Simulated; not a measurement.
# Mn2V2, a composed functional: a self-consistent calculation at fixed positions

Program: an electronic-structure code (development build), plane waves with its own PAW datasets. The cell is a known structure type with other elements put in, at an estimated volume. It was generated, and needn't be a real material.

## Input

Lengths are in Å, energies in eV and positions fractional. Keys for the starting density, mixing and convergence are left out.

```yaml
crystal:
  lattice:
    - [4.80764339, 0.0, 0.0]
    - [0.0, 4.25092438, 0.0]
    - [-0.40594868, 0.0, 2.97121864]
  atoms:
    - { symbol: Mn, position: [0.6752, 0.25, 0.0372] }
    - { symbol: Mn, position: [0.3248, 0.75, 0.9628] }
    - { symbol: V, position: [0.2164, 0.25, 0.4176] }
    - { symbol: V, position: [0.7836, 0.75, 0.5824] }
kpoints:
  mp_grid: { grid: [4, 4, 6], shift: [0.5, 0.0, 0.0] }
magnetization:
  spin_polarized: false
scf:
  occupations: { method: methfessel_paxton, width: 0.0143 }
  lower_state_search: "off"
hamiltonian:
  pseudopotentials: { kind: paw }
  xc: { exchange: r2scan, correlation: pbesol }
basis:
  ecutwfc: 500
```

## Result

- Free energy: -13653.8025 eV per cell, -3413.4506 eV per atom (its zero depends on the PAW datasets)
- Energy extrapolated to zero smearing: -13653.8025 eV per cell
- Valence electrons: 56
- k-points at the start of the run: 36
- Spin: not polarised

Electrons near each atom are the smooth valence density's integral over a sphere (radii in Å: Mn 1.40, V 1.40). The spheres may overlap, only waves up to 11 Å⁻¹ are summed, and the values aren't ionic charges.

| Atom | Electrons |
|---|---|
| Mn 1 | 14.57 |
| Mn 2 | 14.57 |
| V 3 | 12.03 |
| V 4 | 12.03 |

Long-wave Fourier components of the smooth valence density, as its integral over the cell times exp(-iG·r), in electrons:

| h k l | d, Å | Re | Im |
|---|---|---|---|
| 1 0 0 | 4.763 | -7.19 | 0.00 |
| 1 1 0 | 3.172 | 2.34 | 0.00 |
| 1 -1 0 | 3.172 | -2.34 | 0.00 |
| 0 0 1 | 2.971 | 5.84 | 0.00 |
| 1 0 -1 | 2.690 | -7.93 | 0.00 |
| 0 1 1 | 2.435 | -11.0 | 0.00 |
| 0 1 -1 | 2.435 | 11.0 | 0.00 |
| 2 0 0 | 2.382 | -22.7 | 0.00 |
| 1 0 1 | 2.380 | -13.1 | 0.00 |
| 1 1 -1 | 2.273 | 25.1 | 0.00 |
| 1 -1 -1 | 2.273 | -25.1 | 0.00 |
| 0 2 0 | 2.126 | -27.8 | 0.00 |
| 2 1 0 | 2.078 | -17.2 | 0.00 |
| 2 -1 0 | 2.078 | 17.2 | 0.00 |

This state isn't known to be the ground state.
